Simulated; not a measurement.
# EuO, r2SCAN0: a self-consistent calculation at fixed positions

Program: an electronic-structure code (development build), plane waves with its own PAW datasets. The cell is a known structure type with other elements put in, at an estimated volume. It was generated, and needn't be a real material.

## Input

Lengths are in Å, energies in eV and positions fractional. Keys for the starting density, mixing and convergence are left out.

```yaml
crystal:
  lattice:
    - [0.0, 2.729158, 2.729158]
    - [2.729158, 0.0, 2.729158]
    - [2.729158, 2.729158, 0.0]
  atoms:
    - { symbol: Eu, position: [0.0, 0.0, 0.0], spin: 7.0 }
    - { symbol: O, position: [0.5, 0.5, 0.5] }
kpoints:
  mp_grid: { grid: [3, 3, 3], shift: [0, 0, 0] }
magnetization:
  spin_polarized: true
scf:
  occupations: { method: gaussian, width: 0.0203 }
hamiltonian:
  pseudopotentials: { kind: paw }
  xc: r2scan0
basis:
  ecutwfc: 500
```

## Result

The hybrid ran on the mesh above. Its free energy and density were then corrected to a 6×6×6 mesh, by adding the change that an r2SCAN run showed between the two meshes.

- Free energy: -9349.0585 eV per cell, -4674.5293 eV per atom (its zero depends on the PAW datasets)
- Valence electrons: 23
- k-points at the start of the run: 4
- Spin: collinear
- Total spin moment of the cell: about 7.0 μB

Electrons near each atom are the smooth valence density's integral over a sphere (radii in Å: Eu 1.40, O 0.95). The spheres may overlap, only waves up to 11 Å⁻¹ are summed, and the values aren't ionic charges. The spin moments are the program's own, from other spheres that don't overlap.

| Atom | Electrons | Spin moment, μB |
|---|---|---|
| Eu 1 | 14.82 | 6.88 |
| O 2 | 5.59 | -0.07 |

Long-wave Fourier components of the smooth valence density, as its integral over the cell times exp(-iG·r), in electrons:

| h k l | d, Å | Re | Im |
|---|---|---|---|
| 0 0 1 | 3.151 | 5.49 | 0.00 |
| 0 1 0 | 3.151 | 5.49 | 0.00 |
| 1 0 0 | 3.151 | 5.49 | 0.00 |
| 1 1 1 | 3.151 | 5.49 | 0.00 |
| 0 1 1 | 2.729 | 13.4 | 0.00 |
| 1 0 1 | 2.729 | 13.4 | 0.00 |
| 1 1 0 | 2.729 | 13.4 | 0.00 |
| 1 2 1 | 1.930 | 8.53 | 0.00 |
| 2 1 1 | 1.930 | 8.53 | 0.00 |
| 0 1 -1 | 1.930 | 8.53 | 0.00 |
| 1 0 -1 | 1.930 | 8.53 | 0.00 |
| 1 1 2 | 1.930 | 8.53 | 0.00 |
| 1 -1 0 | 1.930 | 8.53 | 0.00 |
| 0 1 2 | 1.646 | 2.13 | 0.00 |

This state isn't known to be the ground state.
